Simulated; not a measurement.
# Mo2Te4, RPBE: a self-consistent calculation at fixed positions

Program: an electronic-structure code (development build), plane waves with its own PAW datasets. The cell is strained, with displaced atoms. It was generated, and needn't be a real material.

## Input

Lengths are in Å, energies in eV and positions fractional. Keys for the starting density, mixing and convergence are left out.

```yaml
crystal:
  lattice:
    - [1.79299, 3.023002, -0.006868]
    - [-1.754277, 3.000652, 0.052534]
    - [-0.235932, 0.104717, 14.009975]
  atoms:
    - { symbol: Mo, position: [0.329778, 0.392257, 0.254191], spin: 2, spin_axis: [0.33252, 0.73997, 0.5847] }
    - { symbol: Mo, position: [0.64493, 0.627117, 0.742403], spin: 2, spin_axis: [-0.33308, 0.83747, -0.43324] }
    - { symbol: Te, position: [0.334973, 0.283038, 0.606667] }
    - { symbol: Te, position: [0.630914, 0.601214, 0.110299] }
    - { symbol: Te, position: [0.292325, 0.347819, 0.885987] }
    - { symbol: Te, position: [0.657329, 0.682425, 0.395756] }
kpoints:
  mp_grid: { grid: [6, 6, 2], shift: [0.5, 0.0, 0.0] }
magnetization:
  noncollinear: true
  spin_orbit: false
scf:
  occupations: { method: fermi_dirac }
hamiltonian:
  pseudopotentials: { kind: paw }
  xc: rpbe
basis:
  ecutwfc: 420
```

## Result

- Free energy: -37881.2752 eV per cell, -6313.5459 eV per atom (its zero depends on the PAW datasets)
- Energy extrapolated to zero smearing: -37881.2533 eV per cell
- Valence electrons: 92
- k-points at the start of the run: 36
- Spin: spinor wavefunctions, with every site's spin moment under 0.01 μB

Electrons near each atom are the smooth valence density's integral over a sphere (radii in Å: Mo 1.40, Te 1.40). The spheres may overlap, only waves up to 11 Å⁻¹ are summed, and the values aren't ionic charges.

| Atom | Electrons |
|---|---|
| Mo 1 | 12.50 |
| Mo 2 | 12.49 |
| Te 3 | 14.17 |
| Te 4 | 14.14 |
| Te 5 | 14.11 |
| Te 6 | 14.12 |

Long-wave Fourier components of the smooth valence density, as its integral over the cell times exp(-iG·r), in electrons:

| h k l | d, Å | Re | Im |
|---|---|---|---|
| 0 0 1 | 14.003 | -1.83 | 0.46 |
| 0 0 2 | 7.001 | -13.2 | -0.52 |
| 0 0 3 | 4.668 | -0.40 | -0.59 |
| 0 0 4 | 3.501 | -21.2 | 0.39 |
| 1 0 0 | 3.073 | -27.8 | -3.16 |
| 0 1 0 | 3.038 | -30.5 | -2.05 |
| 1 0 -1 | 3.015 | -5.91 | -3.16 |
| 1 1 0 | 3.011 | -19.3 | -3.75 |
| 0 1 1 | 2.992 | 4.30 | 1.85 |
| 1 0 1 | 2.988 | 8.68 | 0.09 |
| 1 1 1 | 2.953 | 1.43 | -5.75 |
| 0 1 -1 | 2.947 | -13.9 | -4.20 |
| 1 1 -1 | 2.935 | 9.95 | 5.24 |
| 1 0 -2 | 2.836 | 2.94 | -2.76 |

This state isn't known to be the ground state.
